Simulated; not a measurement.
# As2B4O8F2, r2SCAN: a self-consistent calculation at fixed positions

Program: an electronic-structure code (development build), plane waves with its own PAW datasets. The cell is a known structure type with other elements put in, then strained and with its atoms displaced. It was generated, and needn't be a real material.

## Input

Lengths are in Å, energies in eV and positions fractional. Keys for the starting density, mixing and convergence are left out.

```yaml
crystal:
  lattice:
    - [4.283798, -0.038627, -0.050186]
    - [-1.646041, 6.038898, -0.045802]
    - [-0.692506, -0.590772, 6.847169]
  atoms:
    - { symbol: As, position: [0.403104, 0.625305, 0.280631] }
    - { symbol: As, position: [0.652979, 0.407633, 0.711368] }
    - { symbol: B, position: [0.068458, 0.944526, 0.286398] }
    - { symbol: B, position: [0.990665, 0.052766, 0.71911] }
    - { symbol: O, position: [0.352154, 0.96909, 0.297007] }
    - { symbol: O, position: [0.677709, 0.00682, 0.714974] }
    - { symbol: F, position: [0.50223, 0.22582, 0.069951] }
    - { symbol: F, position: [0.492548, 0.753347, 0.902646] }
    - { symbol: O, position: [0.827918, 0.737169, 0.282706] }
    - { symbol: O, position: [0.147652, 0.255649, 0.696135] }
    - { symbol: B, position: [0.603829, 0.149257, 0.273747] }
    - { symbol: B, position: [0.38255, 0.810678, 0.74325] }
    - { symbol: O, position: [0.551975, 0.32564, 0.435099] }
    - { symbol: O, position: [0.409077, 0.687338, 0.593123] }
    - { symbol: O, position: [0.934568, 0.144043, 0.293794] }
    - { symbol: O, position: [0.100933, 0.865846, 0.691895] }
kpoints:
  mp_grid: { grid: [5, 3, 3], shift: [0.0, 0.5, 0.5] }
magnetization:
  spin_polarized: false
scf:
  occupations: { method: fermi_dirac }
  lower_state_search: "off"
hamiltonian:
  pseudopotentials: { kind: paw }
  xc: r2scan
total_charge: -2
basis:
  ecutwfc: 500
```

## Result

- Free energy: -16509.2275 eV per cell, -1031.8267 eV per atom (its zero depends on the PAW datasets)
- Energy extrapolated to zero smearing: -16509.1357 eV per cell
- Valence electrons: 106
- k-points at the start of the run: 23
- Spin: not polarised

Electrons near each atom are the smooth valence density's integral over a sphere (radii in Å: As 1.40, B 1.15, O 0.95, F 0.96). The spheres may overlap, only waves up to 11 Å⁻¹ are summed, and the values aren't ionic charges.

| Atom | Electrons |
|---|---|
| As 1 | 14.39 |
| As 2 | 13.96 |
| B 3 | 5.74 |
| B 4 | 6.14 |
| O 5 | 6.35 |
| O 6 | 6.13 |
| F 7 | 6.79 |
| F 8 | 7.00 |
| O 9 | 5.96 |
| O 10 | 5.95 |
| B 11 | 4.97 |
| B 12 | 7.16 |
| O 13 | 5.79 |
| O 14 | 6.01 |
| O 15 | 5.98 |
| O 16 | 6.14 |

Long-wave Fourier components of the smooth valence density, as its integral over the cell times exp(-iG·r), in electrons:

| h k l | d, Å | Re | Im |
|---|---|---|---|
| 0 0 1 | 6.832 | -15.5 | 1.73 |
| 0 1 0 | 5.995 | 0.10 | 3.21 |
| 0 1 -1 | 4.742 | -2.33 | 1.48 |
| 0 1 1 | 4.302 | 8.81 | -1.54 |
| 1 0 0 | 4.086 | -28.0 | 0.67 |
| 1 -1 0 | 3.929 | 4.18 | 1.21 |
| 1 0 -1 | 3.733 | 4.78 | -1.39 |
| 1 -1 -1 | 3.505 | -7.25 | 2.42 |
| 0 0 2 | 3.416 | -38.2 | -1.90 |
| 1 0 1 | 3.317 | -9.37 | 2.95 |
| 1 -1 1 | 3.315 | 1.57 | -1.14 |
| 0 1 -2 | 3.101 | 5.85 | -6.34 |
| 1 1 0 | 3.006 | 24.9 | -7.11 |
| 0 2 0 | 2.998 | -13.9 | -1.18 |

This state isn't known to be the ground state.
